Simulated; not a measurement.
# LuPd, r2SCAN +U: a self-consistent calculation at fixed positions

Program: an electronic-structure code (development build), plane waves with its own PAW datasets. The cell matches entry 1538201 of the Crystallography Open Database, at 1.028 times its volume per atom.

## Input

Lengths are in Å, energies in eV and positions fractional. Keys for the starting density, mixing and convergence are left out.

```yaml
crystal:
  lattice:
    - [3.446182, 0.0, 0.0]
    - [0.0, 3.446182, 0.0]
    - [0.0, 0.0, 3.446182]
  atoms:
    - { symbol: Lu, position: [0.0, 0.0, 0.0] }
    - { symbol: Pd, position: [0.5, 0.5, 0.5] }
kpoints:
  mp_grid: { grid: [5, 5, 5], shift: [0.0, 0.0, 0.0] }
magnetization:
  spin_polarized: false
scf:
  occupations: { method: cold, width: 0.0579 }
  lower_state_search: "off"
hamiltonian:
  pseudopotentials: { kind: paw }
  xc: r2scan
  hubbard:
    projectors: all-electron-ortho-atomic
    sites: [{ species: Pd, l: d, u_eff: 2.17 }]
basis:
  ecutwfc: 500
```

## Result

- Free energy: -21730.5814 eV per cell, -10865.2907 eV per atom (its zero depends on the PAW datasets)
- Energy extrapolated to zero smearing: -21730.5806 eV per cell
- Valence electrons: 43
- k-points at the start of the run: 10
- Spin: not polarised

Electrons near each atom are the smooth valence density's integral over a sphere (radii in Å: Lu 1.40, Pd 1.40). The spheres may overlap, only waves up to 11 Å⁻¹ are summed, and the values aren't ionic charges.

| Atom | Electrons |
|---|---|
| Lu 1 | 22.84 |
| Pd 2 | 17.41 |

Eigenvalues of the Hubbard occupation matrices (for one spin):

- Pd 2 4d: 0.93 0.93 0.94 0.94 0.94

Long-wave Fourier components of the smooth valence density, as its integral over the cell times exp(-iG·r), in electrons:

| h k l | d, Å | Re | Im |
|---|---|---|---|
| 0 0 1 | 3.446 | 5.50 | 0.00 |
| 0 1 0 | 3.446 | 5.50 | 0.00 |
| 1 0 0 | 3.446 | 5.50 | 0.00 |
| 0 1 1 | 2.437 | 24.5 | 0.00 |
| 0 1 -1 | 2.437 | 24.5 | 0.00 |
| 1 0 1 | 2.437 | 24.5 | 0.00 |
| 1 0 -1 | 2.437 | 24.5 | 0.00 |
| 1 1 0 | 2.437 | 24.5 | 0.00 |
| 1 -1 0 | 2.437 | 24.5 | 0.00 |
| 1 1 1 | 1.990 | 5.29 | 0.00 |
| 1 1 -1 | 1.990 | 5.29 | 0.00 |
| 1 -1 1 | 1.990 | 5.29 | 0.00 |
| 1 -1 -1 | 1.990 | 5.29 | 0.00 |
| 0 0 2 | 1.723 | 16.3 | 0.00 |

This state isn't known to be the ground state.
